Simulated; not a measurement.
# V3Pd, PBEsol with spin-orbit coupling: a self-consistent calculation at fixed positions

Program: an electronic-structure code (development build), plane waves with its own PAW datasets. The cell is a known structure type with other elements put in, then strained and with its atoms displaced. It was generated, and needn't be a real material.

## Input

Lengths are in Å, energies in eV and positions fractional. Keys for the starting density, mixing and convergence are left out.

```yaml
crystal:
  lattice:
    - [3.931586, 0.000987, 0.017648]
    - [0.000987, 3.937043, -0.00307]
    - [0.017648, -0.00307, 3.928992]
  atoms:
    - { symbol: V, position: [0.016076, 0.597169, 0.537814] }
    - { symbol: V, position: [0.45622, 0.002566, 0.557573] }
    - { symbol: V, position: [0.585478, 0.550954, 0.953121] }
    - { symbol: Pd, position: [0.984742, 0.960873, 0.982215] }
kpoints:
  mp_grid: { grid: [5, 5, 5], shift: [0.0, 0.0, 0.5] }
magnetization:
  noncollinear: true
  spin_orbit: true
scf:
  occupations: { method: cold, width: 0.0229 }
hamiltonian:
  pseudopotentials: { kind: paw_fr }
  xc: pbesol
basis:
  ecutwfc: 420
```

## Result

- Free energy: -15562.5765 eV per cell, -3890.6441 eV per atom (its zero depends on the PAW datasets)
- Energy extrapolated to zero smearing: -15562.5765 eV per cell
- Valence electrons: 57
- k-points at the start of the run: 63
- Spin: spinor wavefunctions, with every site's spin moment under 0.01 μB

Electrons near each atom are the smooth valence density's integral over a sphere (radii in Å: V 1.40, Pd 1.40). The spheres may overlap, only waves up to 11 Å⁻¹ are summed, and the values aren't ionic charges.

| Atom | Electrons |
|---|---|
| V 1 | 12.61 |
| V 2 | 12.39 |
| V 3 | 12.55 |
| Pd 4 | 17.76 |

Long-wave Fourier components of the smooth valence density, as the integral over the cell of the density times exp(-iG·r), in electrons:

| h k l | d, Å | Re | Im |
|---|---|---|---|
| 0 1 0 | 3.937 | 5.81 | 12.1 |
| 1 0 0 | 3.932 | 5.57 | 2.70 |
| 0 0 1 | 3.929 | 4.31 | 10.3 |
| 1 0 1 | 2.792 | 3.44 | 6.06 |
| 0 1 -1 | 2.783 | 4.36 | 0.46 |
| 1 1 0 | 2.783 | 1.87 | 0.78 |
| 1 -1 0 | 2.781 | 4.07 | -9.41 |
| 0 1 1 | 2.779 | 0.17 | 0.91 |
| 1 0 -1 | 2.767 | 4.15 | 9.26 |
| 1 -1 1 | 2.278 | 28.1 | 1.48 |
| 1 1 1 | 2.276 | 23.6 | -5.61 |
| 1 1 -1 | 2.265 | 22.0 | -3.09 |
| 1 -1 -1 | 2.262 | 23.9 | 2.94 |
| 0 2 0 | 1.968 | 18.1 | -5.40 |

This state isn't known to be the ground state.
